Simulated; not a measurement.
# Nb2O10P2, PBEsol: a self-consistent calculation at fixed positions

Program: an electronic-structure code (development build), plane waves with its own PAW datasets. The cell matches entry 1517726 of the Crystallography Open Database, at 1.025 times its volume per atom.

## Input

Lengths are in Å, energies in eV and positions fractional. Keys for the starting density, mixing and convergence are left out.

```yaml
crystal:
  lattice:
    - [6.45764046, 0.0, 0.0]
    - [0.0, 6.45764046, 0.0]
    - [0.0, 0.0, 4.15602903]
  atoms:
    - { symbol: Nb, position: [0.25, 0.25, 0.7813] }
    - { symbol: Nb, position: [0.75, 0.75, 0.2187] }
    - { symbol: O, position: [0.25, 0.25, 0.2049] }
    - { symbol: O, position: [0.75, 0.75, 0.7951] }
    - { symbol: P, position: [0.25, 0.75, 0.5] }
    - { symbol: P, position: [0.75, 0.25, 0.5] }
    - { symbol: O, position: [0.75, 0.4444, 0.2875] }
    - { symbol: O, position: [0.0556, 0.75, 0.2875] }
    - { symbol: O, position: [0.75, 0.0556, 0.2875] }
    - { symbol: O, position: [0.4444, 0.75, 0.2875] }
    - { symbol: O, position: [0.25, 0.5556, 0.7125] }
    - { symbol: O, position: [0.5556, 0.25, 0.7125] }
    - { symbol: O, position: [0.25, 0.9444, 0.7125] }
    - { symbol: O, position: [0.9444, 0.25, 0.7125] }
kpoints:
  mp_grid: { grid: [3, 3, 4], shift: [0.0, 0.0, 0.0] }
magnetization:
  spin_polarized: false
scf:
  occupations: { method: fermi_dirac }
  lower_state_search: "off"
hamiltonian:
  pseudopotentials: { kind: paw }
  xc: pbesol
basis:
  ecutwfc: 420
```

## Result

- Free energy: -16089.3075 eV per cell, -1149.2363 eV per atom (its zero depends on the PAW datasets)
- Energy extrapolated to zero smearing: -16089.3075 eV per cell
- Valence electrons: 96
- k-points at the start of the run: 9
- Spin: not polarised

Electrons near each atom are the smooth valence density's integral over a sphere (radii in Å: Nb 1.40, O 0.95, P 1.39). The spheres may overlap, only waves up to 11 Å⁻¹ are summed, and the values aren't ionic charges.

| Atom | Electrons |
|---|---|
| Nb 1 | 12.14 |
| Nb 2 | 12.14 |
| O 3 | 5.72 |
| O 4 | 5.72 |
| P 5 | 9.75 |
| P 6 | 9.75 |
| O 7 | 5.93 |
| O 8 | 5.93 |
| O 9 | 5.93 |
| O 10 | 5.93 |
| O 11 | 5.93 |
| O 12 | 5.93 |
| O 13 | 5.93 |
| O 14 | 5.93 |

Long-wave Fourier components of the smooth valence density, as its integral over the cell times exp(-iG·r), in electrons:

| h k l | d, Å | Re | Im |
|---|---|---|---|
| 1 1 0 | 4.566 | -8.71 | 0.00 |
| 1 -1 0 | 4.566 | 8.71 | 0.00 |
| 0 0 1 | 4.156 | -8.41 | 0.00 |
| 0 1 1 | 3.495 | 18.0 | 0.00 |
| 0 1 -1 | 3.495 | -18.0 | 0.00 |
| 1 0 1 | 3.495 | 18.0 | 0.00 |
| 1 0 -1 | 3.495 | -18.0 | 0.00 |
| 0 2 0 | 3.229 | -31.3 | 0.00 |
| 2 0 0 | 3.229 | -31.3 | 0.00 |
| 1 1 1 | 3.074 | -11.3 | 0.00 |
| 1 1 -1 | 3.074 | -11.3 | 0.00 |
| 1 -1 1 | 3.074 | 11.3 | 0.00 |
| 1 -1 -1 | 3.074 | 11.3 | 0.00 |
| 0 2 1 | 2.550 | -1.67 | 0.00 |

This state isn't known to be the ground state.
